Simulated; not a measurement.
# Sb2CaZn2, r2SCAN: a self-consistent calculation at fixed positions

Program: an electronic-structure code (development build), plane waves with its own PAW datasets. The cell is a known structure type with other elements put in, at an estimated volume. It was generated, and needn't be a real material.

## Input

Lengths are in Å, energies in eV and positions fractional. Keys for the starting density, mixing and convergence are left out.

```yaml
crystal:
  lattice:
    - [4.383878, 0.0, 0.0]
    - [-2.191939, 3.796552, 0.0]
    - [0.0, 0.0, 7.383706]
  atoms:
    - { symbol: Sb, position: [0.3333, 0.6667, 0.2583] }
    - { symbol: Sb, position: [0.6667, 0.3333, 0.7417] }
    - { symbol: Ca, position: [0.0, 0.0, 0.0] }
    - { symbol: Zn, position: [0.3333, 0.6667, 0.6303] }
    - { symbol: Zn, position: [0.6667, 0.3333, 0.3697] }
kpoints:
  mp_grid: { grid: [5, 5, 3], shift: [0.0, 0.0, 0.5] }
magnetization:
  spin_polarized: false
scf:
  occupations: { method: cold, width: 0.0484 }
  lower_state_search: "off"
hamiltonian:
  pseudopotentials: { kind: paw }
  xc: r2scan
basis:
  ecutwfc: 500
```

## Result

- Free energy: -21474.0194 eV per cell, -4294.8039 eV per atom (its zero depends on the PAW datasets)
- Energy extrapolated to zero smearing: -21474.0194 eV per cell
- Valence electrons: 64
- k-points at the start of the run: 24
- Spin: not polarised

Electrons near each atom are the smooth valence density's integral over a sphere (radii in Å: Sb 1.40, Ca 1.40, Zn 1.40). The spheres may overlap, only waves up to 11 Å⁻¹ are summed, and the values aren't ionic charges.

| Atom | Electrons |
|---|---|
| Sb 1 | 13.34 |
| Sb 2 | 13.34 |
| Ca 3 | 8.44 |
| Zn 4 | 11.28 |
| Zn 5 | 11.28 |

Long-wave Fourier components of the smooth valence density, as its integral over the cell times exp(-iG·r), in electrons:

| h k l | d, Å | Re | Im |
|---|---|---|---|
| 0 0 1 | 7.384 | -7.90 | 0.00 |
| 0 1 0 | 3.797 | -13.4 | 0.00 |
| 1 0 0 | 3.797 | -13.4 | 0.00 |
| 1 -1 0 | 3.797 | -13.5 | 0.00 |
| 0 0 2 | 3.692 | -15.5 | 0.00 |
| 1 0 1 | 3.376 | 7.05 | 0.00 |
| 1 0 -1 | 3.376 | 18.3 | 0.00 |
| 0 1 1 | 3.376 | 18.3 | 0.00 |
| 0 1 -1 | 3.376 | 7.05 | 0.00 |
| 1 -1 1 | 3.376 | 18.3 | 0.00 |
| 1 -1 -1 | 3.376 | 7.06 | 0.00 |
| 0 1 2 | 2.647 | 25.6 | 0.00 |
| 0 1 -2 | 2.647 | 1.32 | 0.00 |
| 1 0 2 | 2.647 | 1.32 | 0.00 |

This state isn't known to be the ground state.
